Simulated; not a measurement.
# Cs, a composed functional: a self-consistent calculation at fixed positions

Program: an electronic-structure code (development build), plane waves with its own PAW datasets. The cell is a known structure type with other elements put in, then strained and with its atoms displaced. It was generated, and needn't be a real material.

## Input

Lengths are in Å, energies in eV and positions fractional. Keys for the starting density, mixing and convergence are left out.

```yaml
crystal:
  lattice:
    - [-2.919387, 3.059118, 2.99988]
    - [2.789087, -3.009755, 2.820217]
    - [2.889632, 2.98, -2.950517]
  atoms:
    - { symbol: Cs, position: [0.993603, 0.00257, 0.004495] }
kpoints:
  mp_grid: { grid: [4, 5, 5], shift: [0.0, 0.5, 0.0] }
magnetization:
  spin_polarized: false
scf:
  occupations: { method: fermi_dirac, width: 0.0139 }
  lower_state_search: "off"
hamiltonian:
  pseudopotentials: { kind: paw }
  xc: { exchange: r2scan, correlation: pbesol }
basis:
  ecutwfc: 500
```

## Result

- Free energy: -5695.8342 eV per cell, -5695.8342 eV per atom (its zero depends on the PAW datasets)
- Energy extrapolated to zero smearing: -5695.8335 eV per cell
- Valence electrons: 9
- k-points at the start of the run: 51
- Spin: not polarised

Electrons near each atom are the smooth valence density's integral over a sphere (radii in Å: Cs 1.40). The spheres may overlap, only waves up to 11 Å⁻¹ are summed, and the values aren't ionic charges.

| Atom | Electrons |
|---|---|
| Cs 1 | 6.67 |

Long-wave Fourier components of the smooth valence density, as its integral over the cell times exp(-iG·r), in electrons:

| h k l | d, Å | Re | Im |
|---|---|---|---|
| 1 0 0 | 4.223 | 4.86 | 0.20 |
| 1 0 -1 | 4.156 | 4.78 | 0.33 |
| 1 -1 0 | 4.155 | 4.80 | 0.27 |
| 0 1 -1 | 4.155 | 4.78 | 0.06 |
| 0 0 1 | 4.115 | 4.74 | -0.13 |
| 0 1 0 | 3.972 | 4.56 | -0.07 |
| 1 -1 1 | 3.019 | 3.06 | 0.09 |
| 1 1 -1 | 2.908 | 2.83 | 0.15 |
| 1 -1 -1 | 2.837 | 2.66 | 0.23 |
| 2 -1 0 | 2.465 | 1.79 | 0.17 |
| 2 0 -1 | 2.433 | 1.70 | 0.19 |
| 0 1 -2 | 2.421 | 1.68 | 0.07 |
| 1 0 1 | 2.409 | 1.66 | 0.02 |
| 2 -1 -1 | 2.399 | 1.61 | 0.20 |

This state isn't known to be the ground state.
